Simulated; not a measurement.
# Mn2O6Bi2, PBE: a self-consistent calculation at fixed positions

Program: an electronic-structure code (development build), plane waves with its own PAW datasets. The cell is a known structure type with other elements put in, at an estimated volume. It was generated, and needn't be a real material.

## Input

Lengths are in Å, energies in eV and positions fractional. Keys for the starting density, mixing and convergence are left out.

```yaml
crystal:
  lattice:
    - [0.0, 4.0525312, 4.0525312]
    - [4.0525312, 0.0, 4.0525312]
    - [4.0525312, 4.0525312, 0.0]
  atoms:
    - { symbol: Mn, position: [0.0, 0.0, 0.0], spin: 4.0 }
    - { symbol: Mn, position: [0.5, 0.5, 0.5], spin: 4.0 }
    - { symbol: O, position: [0.75, 0.25, 0.25] }
    - { symbol: O, position: [0.25, 0.75, 0.75] }
    - { symbol: O, position: [0.25, 0.75, 0.25] }
    - { symbol: O, position: [0.75, 0.25, 0.75] }
    - { symbol: O, position: [0.25, 0.25, 0.75] }
    - { symbol: O, position: [0.75, 0.75, 0.25] }
    - { symbol: Bi, position: [0.25, 0.25, 0.25] }
    - { symbol: Bi, position: [0.75, 0.75, 0.75] }
kpoints:
  mp_grid: { grid: [4, 4, 4], shift: [0.0, 0.0, 0.0] }
magnetization:
  spin_polarized: true
scf:
  occupations: { method: fermi_dirac, width: 0.0125 }
hamiltonian:
  pseudopotentials: { kind: paw }
  xc: pbe
basis:
  ecutwfc: 420
```

## Result

- Free energy: -35992.6781 eV per cell, -3599.2678 eV per atom (its zero depends on the PAW datasets)
- Energy extrapolated to zero smearing: -35992.6764 eV per cell
- Valence electrons: 96
- k-points at the start of the run: 8
- Spin: collinear
- Total spin moment of the cell: about 7.5 μB

Electrons near each atom are the smooth valence density's integral over a sphere (radii in Å: Mn 1.40, O 0.95, Bi 1.40). The spheres may overlap, only waves up to 11 Å⁻¹ are summed, and the values aren't ionic charges. The spin moments are the program's own, from other spheres that don't overlap.

| Atom | Electrons | Spin moment, μB |
|---|---|---|
| Mn 1 | 14.80 | 3.24 |
| Mn 2 | 14.80 | 3.24 |
| O 3 | 5.58 | 0.02 |
| O 4 | 5.58 | 0.02 |
| O 5 | 5.58 | 0.02 |
| O 6 | 5.58 | 0.02 |
| O 7 | 5.58 | 0.02 |
| O 8 | 5.58 | 0.02 |
| Bi 9 | 12.33 | -0.01 |
| Bi 10 | 12.33 | -0.01 |

Long-wave Fourier components of the smooth valence density, as the integral over the cell of the density times exp(-iG·r), in electrons:

| h k l | d, Å | Re | Im |
|---|---|---|---|
| 0 1 1 | 4.053 | 14.0 | 0.00 |
| 1 0 1 | 4.053 | 14.0 | 0.00 |
| 1 1 0 | 4.053 | 14.0 | 0.00 |
| 0 1 -1 | 2.866 | 26.0 | 0.00 |
| 1 0 -1 | 2.866 | 26.0 | 0.00 |
| 1 1 2 | 2.866 | 26.0 | 0.00 |
| 1 2 1 | 2.866 | 26.0 | 0.00 |
| 1 -1 0 | 2.866 | 26.0 | 0.00 |
| 2 1 1 | 2.866 | 26.0 | 0.00 |
| 0 0 2 | 2.340 | -16.0 | 0.00 |
| 0 2 0 | 2.340 | -16.0 | 0.00 |
| 2 0 0 | 2.340 | -16.0 | 0.00 |
| 2 2 2 | 2.340 | -16.0 | 0.00 |
| 0 2 2 | 2.026 | 42.5 | 0.00 |

This state isn't known to be the ground state.
